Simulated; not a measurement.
# La3Tl, a composed functional: a self-consistent calculation at fixed positions

Program: an electronic-structure code (development build), plane waves with its own PAW datasets. The cell is strained, with displaced atoms. It was generated, and needn't be a real material.

## Input

Lengths are in Å, energies in eV and positions fractional. Keys for the starting density, mixing and convergence are left out.

```yaml
crystal:
  lattice:
    - [5.075346, -0.050535, -0.048453]
    - [-0.050535, 5.070839, -0.008195]
    - [-0.048453, -0.008195, 5.142922]
  atoms:
    - { symbol: La, position: [0.003456, 0.475352, 0.496452] }
    - { symbol: La, position: [0.501426, 0.001854, 0.467825] }
    - { symbol: La, position: [0.509452, 0.471433, 0.013679] }
    - { symbol: Tl, position: [0.008356, 0.99189, 0.997526] }
kpoints:
  mp_grid: { grid: [2, 2, 2], shift: [0, 0, 0] }
magnetization:
  spin_polarized: false
scf:
  occupations: { method: fermi_dirac }
hamiltonian:
  pseudopotentials: { kind: paw }
  xc:
    exchange: pbe
    correlation: pbe
    exx: { coeff: 0.179, omega: 0.234 }
basis:
  ecutwfc: 420
```

## Result

The hybrid ran on the mesh above. Its free energy and density were then corrected to a 4×4×4 mesh, by adding the change that a PBE run showed between the two meshes.

- Free energy: -30207.4269 eV per cell, -7551.8567 eV per atom (its zero depends on the PAW datasets)
- Valence electrons: 46
- k-points at the start of the run: 8
- Spin: not polarised

Electrons near each atom are the smooth valence density's integral over a sphere (radii in Å: La 1.40, Tl 1.40). The spheres may overlap, only waves up to 11 Å⁻¹ are summed, and the values aren't ionic charges.

| Atom | Electrons |
|---|---|
| La 1 | 8.25 |
| La 2 | 8.26 |
| La 3 | 8.25 |
| Tl 4 | 11.36 |

Long-wave Fourier components of the smooth valence density, as its integral over the cell times exp(-iG·r), in electrons:

| h k l | d, Å | Re | Im |
|---|---|---|---|
| 0 0 1 | 5.142 | 3.00 | -2.16 |
| 1 0 0 | 5.074 | 2.89 | -0.20 |
| 0 1 0 | 5.070 | 3.08 | -2.04 |
| 1 0 -1 | 3.647 | 3.01 | -1.58 |
| 1 -1 0 | 3.623 | 3.01 | -1.19 |
| 0 1 -1 | 3.617 | 3.40 | 0.72 |
| 0 1 1 | 3.604 | 3.15 | 0.00 |
| 1 0 1 | 3.578 | 3.11 | 1.41 |
| 1 1 0 | 3.551 | 3.17 | 0.04 |
| 1 -1 -1 | 2.977 | 18.2 | -2.94 |
| 1 -1 1 | 2.946 | 17.7 | -1.60 |
| 1 1 -1 | 2.944 | 17.9 | 0.25 |
| 1 1 1 | 2.901 | 17.6 | 1.43 |
| 0 0 2 | 2.571 | 14.2 | 1.00 |

This state isn't known to be the ground state.
